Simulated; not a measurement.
# GaNaBa4O8Se, r2SCAN: a self-consistent calculation at fixed positions

Program: an electronic-structure code (development build), plane waves with its own PAW datasets. The cell is a crystal's, with a point defect. It was generated, and needn't be a real material.

## Input

Lengths are in Å, energies in eV and positions fractional. Keys for the starting density, mixing and convergence are left out.

```yaml
crystal:
  lattice:
    - [0.106474, 6.259476, 0.071597]
    - [6.116037, 0.106474, -0.219147]
    - [3.395231, 3.090197, -8.448735]
  atoms:
    - { symbol: Ga, position: [0.988651, 0.992543, 0.005016] }
    - { symbol: Na, position: [0.497415, 0.506214, 0.999039] }
    - { symbol: Ba, position: [0.61698, 0.125814, 0.770783] }
    - { symbol: Ba, position: [0.110017, 0.621665, 0.768492] }
    - { symbol: Ba, position: [0.367164, 0.876775, 0.237675] }
    - { symbol: Ba, position: [0.879214, 0.377961, 0.236039] }
    - { symbol: O, position: [0.341162, 0.351713, 0.297434] }
    - { symbol: O, position: [0.649954, 0.655676, 0.698605] }
    - { symbol: O, position: [0.263286, 0.250476, 0.478882] }
    - { symbol: O, position: [0.740506, 0.747473, 0.510497] }
    - { symbol: O, position: [0.229003, 0.228715, 0.008381] }
    - { symbol: O, position: [0.242654, 0.749223, 0.002163] }
    - { symbol: O, position: [0.759891, 0.758253, 0.99656] }
    - { symbol: O, position: [0.762209, 0.235993, 0.004772] }
    - { symbol: Se, position: [0.922157, 0.945458, 0.488242] }
kpoints:
  mp_grid: { grid: [3, 3, 2], shift: [0.5, 0.0, 0.5] }
magnetization:
  spin_polarized: false
scf:
  occupations: { method: fermi_dirac }
  lower_state_search: "off"
hamiltonian:
  pseudopotentials: { kind: paw }
  xc: r2scan
total_charge: -1
basis:
  ecutwfc: 500
```

## Result

- Free energy: -39158.6926 eV per cell, -2610.5795 eV per atom (its zero depends on the PAW datasets)
- Energy extrapolated to zero smearing: -39158.6259 eV per cell
- Valence electrons: 127
- k-points at the start of the run: 9
- Spin: not polarised

Electrons near each atom are the smooth valence density's integral over a sphere (radii in Å: Ga 1.40, Na 1.40, Ba 1.40, O 0.95, Se 1.40). The spheres may overlap, only waves up to 11 Å⁻¹ are summed, and the values aren't ionic charges.

| Atom | Electrons |
|---|---|
| Ga 1 | 12.07 |
| Na 2 | 8.57 |
| Ba 3 | 7.34 |
| Ba 4 | 7.34 |
| Ba 5 | 7.35 |
| Ba 6 | 7.38 |
| O 7 | 5.60 |
| O 8 | 5.57 |
| O 9 | 5.54 |
| O 10 | 5.87 |
| O 11 | 5.59 |
| O 12 | 5.58 |
| O 13 | 5.60 |
| O 14 | 5.60 |
| Se 15 | 16.24 |

Long-wave Fourier components of the smooth valence density, as its integral over the cell times exp(-iG·r), in electrons:

| h k l | d, Å | Re | Im |
|---|---|---|---|
| 0 0 1 | 8.358 | 17.7 | -2.51 |
| 1 0 0 | 5.906 | 11.3 | 6.90 |
| 0 1 1 | 5.867 | -16.5 | -5.32 |
| 1 0 1 | 5.812 | -15.2 | -7.56 |
| 0 1 0 | 5.607 | 11.5 | 5.50 |
| 1 1 1 | 4.448 | 8.15 | -10.1 |
| 1 -1 0 | 4.292 | 29.7 | 2.49 |
| 0 1 2 | 4.266 | 27.1 | 6.34 |
| 1 0 -1 | 4.212 | 5.25 | -3.62 |
| 0 0 2 | 4.179 | 32.5 | 1.88 |
| 1 0 2 | 4.111 | 24.8 | 7.77 |
| 1 1 2 | 3.983 | 8.51 | 9.75 |
| 0 1 -1 | 3.978 | 3.17 | -2.27 |
| 1 -1 -1 | 3.925 | -10.8 | 0.83 |

This state isn't known to be the ground state.
